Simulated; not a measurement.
# Fe2Ru4S8, PBE: a self-consistent calculation at fixed positions

Program: an electronic-structure code (development build), plane waves with its own PAW datasets. The cell is a known structure type with other elements put in, at an estimated volume. It was generated, and needn't be a real material.

## Input

Lengths are in Å, energies in eV and positions fractional. Keys for the starting density, mixing and convergence are left out.

```yaml
crystal:
  lattice:
    - [0.0, 4.854791, 4.854791]
    - [4.854791, 0.0, 4.854791]
    - [4.854791, 4.854791, 0.0]
  atoms:
    - { symbol: Fe, position: [0.125, 0.125, 0.125] }
    - { symbol: Fe, position: [0.875, 0.875, 0.875] }
    - { symbol: Ru, position: [0.5, 0.5, 0.5] }
    - { symbol: Ru, position: [0.0, 0.5, 0.5] }
    - { symbol: Ru, position: [0.5, 0.5, 0.0] }
    - { symbol: Ru, position: [0.5, 0.0, 0.5] }
    - { symbol: S, position: [0.259, 0.259, 0.259] }
    - { symbol: S, position: [0.277, 0.741, 0.741] }
    - { symbol: S, position: [0.259, 0.259, 0.723] }
    - { symbol: S, position: [0.741, 0.277, 0.741] }
    - { symbol: S, position: [0.723, 0.259, 0.259] }
    - { symbol: S, position: [0.741, 0.741, 0.741] }
    - { symbol: S, position: [0.259, 0.723, 0.259] }
    - { symbol: S, position: [0.741, 0.741, 0.277] }
kpoints:
  mp_grid: { grid: [3, 3, 3], shift: [0.0, 0.0, 0.0] }
magnetization:
  spin_polarized: false
scf:
  occupations: { method: gaussian, width: 0.2435 }
  lower_state_search: "off"
hamiltonian:
  pseudopotentials: { kind: paw }
  xc: pbe
total_charge: 1
basis:
  ecutwfc: 420
```

## Result

- Free energy: -39707.6040 eV per cell, -2836.2574 eV per atom (its zero depends on the PAW datasets)
- Energy extrapolated to zero smearing: -39707.4159 eV per cell
- Valence electrons: 143
- k-points at the start of the run: 4
- Spin: not polarised

Electrons near each atom are the smooth valence density's integral over a sphere (radii in Å: Fe 1.40, Ru 1.40, S 1.32). The spheres may overlap, only waves up to 11 Å⁻¹ are summed, and the values aren't ionic charges.

| Atom | Electrons |
|---|---|
| Fe 1 | 15.80 |
| Fe 2 | 15.80 |
| Ru 3 | 15.49 |
| Ru 4 | 15.49 |
| Ru 5 | 15.49 |
| Ru 6 | 15.49 |
| S 7 | 5.57 |
| S 8 | 5.57 |
| S 9 | 5.57 |
| S 10 | 5.57 |
| S 11 | 5.57 |
| S 12 | 5.57 |
| S 13 | 5.57 |
| S 14 | 5.57 |

Long-wave Fourier components of the smooth valence density, as its integral over the cell times exp(-iG·r), in electrons:

| h k l | d, Å | Re | Im |
|---|---|---|---|
| 0 0 1 | 5.606 | -10.2 | 0.00 |
| 0 1 0 | 5.606 | -10.2 | 0.00 |
| 1 0 0 | 5.606 | -10.2 | 0.00 |
| 1 1 1 | 5.606 | 10.2 | 0.00 |
| 0 1 -1 | 3.433 | 24.7 | 0.00 |
| 1 0 -1 | 3.433 | 24.7 | 0.00 |
| 1 1 2 | 3.433 | -24.7 | 0.00 |
| 1 2 1 | 3.433 | -24.7 | 0.00 |
| 1 -1 0 | 3.433 | 24.7 | 0.00 |
| 2 1 1 | 3.433 | -24.7 | 0.00 |
| 0 1 2 | 2.928 | -34.2 | 0.00 |
| 0 2 1 | 2.928 | -34.2 | 0.00 |
| 1 0 2 | 2.928 | -34.2 | 0.00 |
| 1 1 -1 | 2.928 | 34.2 | 0.00 |

This state isn't known to be the ground state.
